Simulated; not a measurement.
# Mn2NbO3, revPBE: a self-consistent calculation at fixed positions

Program: an electronic-structure code (development build), plane waves with its own PAW datasets. The cell is a known structure type with other elements put in, at an estimated volume. It was generated, and needn't be a real material.

## Input

Lengths are in Å, energies in eV and positions fractional. Keys for the starting density, mixing and convergence are left out.

```yaml
crystal:
  lattice:
    - [2.66777622, 4.62072199, 0.0]
    - [-2.66777622, 4.62072199, 0.0]
    - [0.0, 0.0, 3.58778519]
  atoms:
    - { symbol: Mn, position: [0.3333, 0.3334, 0.5] }
    - { symbol: Mn, position: [0.6666, 0.6667, 0.5] }
    - { symbol: Nb, position: [0.0, 0.0, 0.0] }
    - { symbol: O, position: [0.5, 0.5, 0.0] }
    - { symbol: O, position: [0.5, 0.0, 0.0] }
    - { symbol: O, position: [0.0, 0.5, 0.0] }
kpoints:
  mp_grid: { grid: [4, 4, 5], shift: [0.0, 0.0, 0.0] }
magnetization:
  spin_polarized: false
scf:
  occupations: { method: gaussian, width: 0.0354 }
  lower_state_search: "off"
hamiltonian:
  pseudopotentials: { kind: paw }
  xc: revpbe
basis:
  ecutwfc: 420
```

## Result

- Free energy: -14058.7299 eV per cell, -2343.1217 eV per atom (its zero depends on the PAW datasets)
- Energy extrapolated to zero smearing: -14058.7203 eV per cell
- Valence electrons: 61
- k-points at the start of the run: 21
- Spin: not polarised

Electrons near each atom are the smooth valence density's integral over a sphere (radii in Å: Mn 1.40, Nb 1.40, O 0.95). The spheres may overlap, only waves up to 11 Å⁻¹ are summed, and the values aren't ionic charges.

| Atom | Electrons |
|---|---|
| Mn 1 | 13.87 |
| Mn 2 | 13.87 |
| Nb 3 | 10.63 |
| O 4 | 5.45 |
| O 5 | 5.45 |
| O 6 | 5.45 |

Long-wave Fourier components of the smooth valence density, as its integral over the cell times exp(-iG·r), in electrons:

| h k l | d, Å | Re | Im |
|---|---|---|---|
| 0 1 0 | 4.621 | -8.40 | 0.00 |
| 1 0 0 | 4.621 | -8.40 | 0.00 |
| 1 1 0 | 4.621 | -8.39 | 0.00 |
| 0 0 1 | 3.588 | -0.42 | 0.00 |
| 0 1 1 | 2.834 | 11.8 | 0.00 |
| 0 1 -1 | 2.834 | 11.8 | 0.00 |
| 1 0 1 | 2.834 | 11.8 | 0.00 |
| 1 0 -1 | 2.834 | 11.8 | 0.00 |
| 1 1 1 | 2.834 | 11.8 | 0.00 |
| 1 1 -1 | 2.834 | 11.8 | 0.00 |
| 1 -1 0 | 2.668 | 20.9 | 0.01 |
| 1 2 0 | 2.668 | 20.9 | -0.01 |
| 2 1 0 | 2.668 | 20.9 | 0.01 |
| 0 2 0 | 2.310 | 6.86 | 0.01 |

This state isn't known to be the ground state.
